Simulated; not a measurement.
# Bi2O4ClGdPt, a composed functional: a self-consistent calculation at fixed positions

Program: an electronic-structure code (development build), plane waves with its own PAW datasets. The cell is a crystal's, with a point defect. It was generated, and needn't be a real material.

## Input

Lengths are in Å, energies in eV and positions fractional. Keys for the starting density, mixing and convergence are left out.

```yaml
crystal:
  lattice:
    - [4.046811, -0.002832, 0.003175]
    - [-0.002832, 4.039369, -0.004083]
    - [0.007309, -0.009398, 9.339835]
  atoms:
    - { symbol: Bi, position: [0.491789, 0.497711, 0.713745] }
    - { symbol: Bi, position: [0.502663, 0.533191, 0.277204] }
    - { symbol: O, position: [0.511184, 0.998474, 0.830009] }
    - { symbol: O, position: [0.997421, 0.515317, 0.831998] }
    - { symbol: O, position: [0.528938, 0.971617, 0.15488] }
    - { symbol: O, position: [0.024588, 0.489383, 0.164056] }
    - { symbol: Cl, position: [0.988862, 0.990613, 0.49762] }
    - { symbol: Gd, position: [0.006914, 0.002878, 0.007647] }
    - { symbol: Pt, position: [0.88049, 0.528594, 0.522845] }
kpoints:
  mp_grid: { grid: [5, 5, 2], shift: [0.5, 0.0, 0.0] }
magnetization:
  spin_polarized: false
scf:
  occupations: { method: gaussian, width: 0.118 }
  lower_state_search: "off"
hamiltonian:
  pseudopotentials: { kind: paw }
  xc: { exchange: rpw86, correlation: vwn5 }
basis:
  ecutwfc: 420
```

## Result

- Free energy: -50757.5572 eV per cell, -5639.7286 eV per atom (its zero depends on the PAW datasets)
- Energy extrapolated to zero smearing: -50757.5082 eV per cell
- Valence electrons: 97
- k-points at the start of the run: 26
- Spin: not polarised

Electrons near each atom are the smooth valence density's integral over a sphere (radii in Å: Bi 1.40, O 0.95, Cl 1.28, Gd 1.40, Pt 1.40). The spheres may overlap, only waves up to 11 Å⁻¹ are summed, and the values aren't ionic charges.

| Atom | Electrons |
|---|---|
| Bi 1 | 12.92 |
| Bi 2 | 12.78 |
| O 3 | 5.64 |
| O 4 | 5.65 |
| O 5 | 5.71 |
| O 6 | 5.69 |
| Cl 7 | 7.09 |
| Gd 8 | 15.65 |
| Pt 9 | 17.93 |

Long-wave Fourier components of the smooth valence density, as its integral over the cell times exp(-iG·r), in electrons:

| h k l | d, Å | Re | Im |
|---|---|---|---|
| 0 0 1 | 9.340 | 0.03 | 1.79 |
| 0 0 2 | 4.670 | 2.28 | -6.97 |
| 1 0 0 | 4.047 | 7.49 | 9.23 |
| 0 1 0 | 4.039 | -15.6 | 5.52 |
| 1 0 1 | 3.715 | 1.32 | -8.53 |
| 1 0 -1 | 3.711 | 3.18 | -9.71 |
| 0 1 -1 | 3.710 | 22.7 | -0.17 |
| 0 1 1 | 3.705 | 26.0 | -4.74 |
| 0 0 3 | 3.113 | -12.6 | 2.09 |
| 1 0 2 | 3.061 | 37.9 | 5.03 |
| 0 1 -2 | 3.058 | 18.6 | -2.73 |
| 1 0 -2 | 3.056 | 34.5 | 9.19 |
| 0 1 2 | 3.052 | 18.6 | 3.03 |
| 1 -1 0 | 2.861 | 4.72 | -4.60 |

A later search on this cell and these settings reached a state 2.8 meV per atom lower, so the state above isn't the ground state.
